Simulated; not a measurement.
# H8Ni2Br4, r2SCAN: a self-consistent calculation at fixed positions

Program: an electronic-structure code (development build), plane waves with its own PAW datasets. The cell is a known structure type with other elements put in, then strained and with its atoms displaced. It was generated, and needn't be a real material.

## Input

Lengths are in Å, energies in eV and positions fractional. Keys for the starting density, mixing and convergence are left out.

```yaml
crystal:
  lattice:
    - [3.687755, 3.650484, 0.008646]
    - [3.721268, -3.684437, 0.003446]
    - [0.411992, -0.00729, -7.540987]
  atoms:
    - { symbol: H, position: [0.262315, 0.270508, 0.525749] }
    - { symbol: H, position: [0.731963, 0.747081, 0.469734] }
    - { symbol: Ni, position: [0.011275, 0.011122, 0.030863] }
    - { symbol: H, position: [0.269424, 0.248762, 0.880291] }
    - { symbol: H, position: [0.777358, 0.749583, 0.146075] }
    - { symbol: H, position: [0.410825, 0.434366, 0.278028] }
    - { symbol: H, position: [0.586133, 0.573951, 0.717734] }
    - { symbol: H, position: [0.241583, 0.810292, 0.990993] }
    - { symbol: H, position: [0.760364, 0.239729, 0.012729] }
    - { symbol: Ni, position: [0.495479, 0.49398, 0.503651] }
    - { symbol: Br, position: [0.582381, 0.016155, 0.75707] }
    - { symbol: Br, position: [0.96787, 0.484531, 0.22838] }
    - { symbol: Br, position: [0.443948, 0.992141, 0.245439] }
    - { symbol: Br, position: [0.034033, 0.596018, 0.750679] }
kpoints:
  mp_grid: { grid: [4, 4, 3], shift: [0.5, 0.0, 0.0] }
magnetization:
  spin_polarized: false
scf:
  occupations: { method: fermi_dirac, width: 0.0676 }
  lower_state_search: "off"
hamiltonian:
  pseudopotentials: { kind: paw }
  xc: r2scan
basis:
  ecutwfc: 500
```

## Result

- Free energy: -22977.7732 eV per cell, -1641.2695 eV per atom (its zero depends on the PAW datasets)
- Energy extrapolated to zero smearing: -22977.7165 eV per cell
- Valence electrons: 72
- k-points at the start of the run: 24
- Spin: not polarised

Electrons near each atom are the smooth valence density's integral over a sphere (radii in Å: H 0.66, Ni 1.38, Br 1.40). The spheres may overlap, only waves up to 11 Å⁻¹ are summed, and the values aren't ionic charges.

| Atom | Electrons |
|---|---|
| H 1 | 0.57 |
| H 2 | 0.54 |
| Ni 3 | 17.28 |
| H 4 | 0.44 |
| H 5 | 0.51 |
| H 6 | 0.53 |
| H 7 | 0.52 |
| H 8 | 0.56 |
| H 9 | 0.52 |
| Ni 10 | 17.33 |
| Br 11 | 5.86 |
| Br 12 | 5.94 |
| Br 13 | 5.90 |
| Br 14 | 5.88 |

Long-wave Fourier components of the smooth valence density, as its integral over the cell times exp(-iG·r), in electrons:

| h k l | d, Å | Re | Im |
|---|---|---|---|
| 0 0 1 | 7.542 | 1.77 | -2.90 |
| 0 1 0 | 5.233 | -0.42 | 0.42 |
| 1 0 0 | 5.185 | -0.78 | -1.00 |
| 0 1 1 | 4.379 | 29.3 | -3.32 |
| 1 0 1 | 4.347 | 30.0 | -3.59 |
| 0 1 -1 | 4.224 | 32.7 | 1.85 |
| 1 0 -1 | 4.203 | 32.6 | 2.42 |
| 0 0 2 | 3.771 | 14.5 | -7.15 |
| 1 1 0 | 3.699 | 15.7 | 1.31 |
| 1 -1 0 | 3.667 | 17.8 | -1.87 |
| 1 1 1 | 3.393 | -5.37 | -4.27 |
| 1 -1 -1 | 3.300 | -1.90 | 1.84 |
| 1 -1 1 | 3.296 | -4.43 | -2.47 |
| 1 1 -1 | 3.254 | 6.39 | -1.94 |

This state isn't known to be the ground state.
